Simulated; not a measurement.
# Eu4Ga4Ge4, PBE: a self-consistent calculation at fixed positions

Program: an electronic-structure code (development build), plane waves with its own PAW datasets. The cell is a slab in vacuum. It was generated, and needn't be a real material.

## Input

Lengths are in Å, energies in eV and positions fractional. Keys for the starting density, mixing and convergence are left out.

```yaml
crystal:
  lattice:
    - [4.265216, 0.0, 0.0]
    - [2.186118, 3.729307, 0.0]
    - [0.0, 0.0, 33.27542064]
  atoms:
    - { symbol: Eu, position: [0.900024, 0.91101, 0.60305583] }
    - { symbol: Eu, position: [0.040301, 0.995166, 0.32692102] }
    - { symbol: Eu, position: [0.958273, 0.894111, 0.7445562] }
    - { symbol: Eu, position: [0.000104, 0.918675, 0.47858536] }
    - { symbol: Ga, position: [0.54987, 0.721003, 0.6891341] }
    - { symbol: Ga, position: [0.269736, 0.361554, 0.41242796] }
    - { symbol: Ga, position: [0.646665, 0.633956, 0.2554438] }
    - { symbol: Ga, position: [0.259882, 0.29444, 0.52896293] }
    - { symbol: Ge, position: [0.199893, 0.266371, 0.67767402] }
    - { symbol: Ge, position: [0.637354, 0.616816, 0.39085897] }
    - { symbol: Ge, position: [0.292067, 0.300748, 0.26863864] }
    - { symbol: Ge, position: [0.543021, 0.683092, 0.54823575] }
kpoints:
  mp_grid: { grid: [5, 5, 1], shift: [0.0, 0.5, 0.0] }
magnetization:
  spin_polarized: false
scf:
  occupations: { method: fermi_dirac, width: 0.0766 }
  lower_state_search: "off"
hamiltonian:
  pseudopotentials: { kind: paw }
  xc: pbe
efield:
  axis: 3
  dipole_correction: true
basis:
  ecutwfc: 420
```

## Result

- Free energy: -67353.3468 eV per cell, -5612.7789 eV per atom (its zero depends on the PAW datasets)
- Energy extrapolated to zero smearing: -67352.2335 eV per cell
- Valence electrons: 176
- k-points at the start of the run: 13
- Spin: not polarised

Electrons near each atom are the smooth valence density's integral over a sphere (radii in Å: Eu 1.40, Ga 1.40, Ge 1.40). The spheres may overlap, only waves up to 11 Å⁻¹ are summed, and the values aren't ionic charges.

| Atom | Electrons |
|---|---|
| Eu 1 | 14.69 |
| Eu 2 | 14.72 |
| Eu 3 | 14.73 |
| Eu 4 | 14.76 |
| Ga 5 | 12.42 |
| Ga 6 | 12.04 |
| Ga 7 | 12.01 |
| Ga 8 | 12.21 |
| Ge 9 | 13.19 |
| Ge 10 | 12.93 |
| Ge 11 | 13.05 |
| Ge 12 | 13.10 |

Long-wave Fourier components of the smooth valence density, as its integral over the cell times exp(-iG·r), in electrons:

| h k l | d, Å | Re | Im |
|---|---|---|---|
| 0 0 1 | 33.275 | -99.6 | -1.50 |
| 0 0 2 | 16.638 | -17.5 | -2.23 |
| 0 0 3 | 11.092 | 27.6 | 4.57 |
| 0 0 4 | 8.319 | 25.5 | -0.48 |
| 0 0 5 | 6.655 | -24.1 | 1.65 |
| 0 0 6 | 5.546 | -18.4 | -17.7 |
| 0 0 7 | 4.754 | 20.9 | 31.2 |
| 0 0 8 | 4.159 | 7.63 | -19.3 |
| 0 1 0 | 3.729 | 4.90 | 15.0 |
| 1 1 0 | 3.725 | -6.03 | -4.40 |
| 0 1 1 | 3.706 | -15.0 | 9.64 |
| 0 1 -1 | 3.706 | 10.1 | -25.0 |
| 1 1 1 | 3.702 | -8.09 | 1.23 |
| 1 1 -1 | 3.702 | 11.4 | -0.62 |

This state isn't known to be the ground state.
